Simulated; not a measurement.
# Sm3In3Mg3, LDA: a self-consistent calculation at fixed positions

Program: an electronic-structure code (development build), plane waves with its own PAW datasets. The cell is a slab in vacuum. It was generated, and needn't be a real material.

## Input

Lengths are in Å, energies in eV and positions fractional. Keys for the starting density, mixing and convergence are left out.

```yaml
crystal:
  lattice:
    - [4.50504, 0.0, 0.0]
    - [-0.558264, -13.187554, 0.0]
    - [0.0, 0.0, 12.426398]
  atoms:
    - { symbol: Sm, position: [0.016052, 0.672323, 0.137563] }
    - { symbol: Sm, position: [0.023584, 0.959198, 0.223523] }
    - { symbol: Sm, position: [0.014568, 0.23523, 0.133988] }
    - { symbol: In, position: [0.02601, 0.468029, 0.264853] }
    - { symbol: Mg, position: [0.499651, 0.822344, 0.03882] }
    - { symbol: Mg, position: [0.507897, 0.450734, 0.114898] }
    - { symbol: Mg, position: [0.489661, 0.064583, 0.037523] }
    - { symbol: In, position: [0.534492, 0.127311, 0.267454] }
    - { symbol: In, position: [0.525871, 0.794361, 0.265462] }
kpoints:
  mp_grid: { grid: [4, 2, 1], shift: [0.5, 0.0, 0.0] }
magnetization:
  spin_polarized: false
scf:
  occupations: { method: fermi_dirac }
  lower_state_search: "off"
hamiltonian:
  pseudopotentials: { kind: paw }
  xc: lda
basis:
  ecutwfc: 420
```

## Result

- Free energy: -46203.1013 eV per cell, -5133.6779 eV per atom (its zero depends on the PAW datasets)
- Energy extrapolated to zero smearing: -46201.6686 eV per cell
- Valence electrons: 117
- k-points at the start of the run: 4
- Spin: not polarised

Electrons near each atom are the smooth valence density's integral over a sphere (radii in Å: Sm 1.40, In 1.40, Mg 1.40). The spheres may overlap, only waves up to 11 Å⁻¹ are summed, and the values aren't ionic charges.

| Atom | Electrons |
|---|---|
| Sm 1 | 13.70 |
| Sm 2 | 13.69 |
| Sm 3 | 13.68 |
| In 4 | 11.41 |
| Mg 5 | 8.86 |
| Mg 6 | 8.81 |
| Mg 7 | 8.82 |
| In 8 | 11.51 |
| In 9 | 11.52 |

Long-wave Fourier components of the smooth valence density, as the integral over the cell of the density times exp(-iG·r), in electrons:

| h k l | d, Å | Re | Im |
|---|---|---|---|
| 0 1 0 | 13.188 | 12.9 | 4.68 |
| 0 0 1 | 12.426 | 44.8 | -86.5 |
| 0 1 1 | 9.044 | 6.90 | -4.95 |
| 0 1 -1 | 9.044 | 1.98 | 8.61 |
| 0 2 0 | 6.594 | -0.68 | -2.25 |
| 0 0 2 | 6.213 | -32.5 | -41.6 |
| 0 2 1 | 5.825 | -6.36 | -4.20 |
| 0 2 -1 | 5.825 | -4.19 | -1.62 |
| 0 1 2 | 5.621 | -2.24 | 3.23 |
| 0 1 -2 | 5.621 | -0.54 | -4.06 |
| 0 2 2 | 4.522 | -10.5 | 5.84 |
| 0 2 -2 | 4.522 | -1.87 | -9.50 |
| 1 0 0 | 4.501 | 0.34 | -1.99 |
| 0 3 0 | 4.396 | -16.3 | -17.0 |

This state isn't known to be the ground state. Spin polarisation was switched off, and a magnetic state may lie much lower.
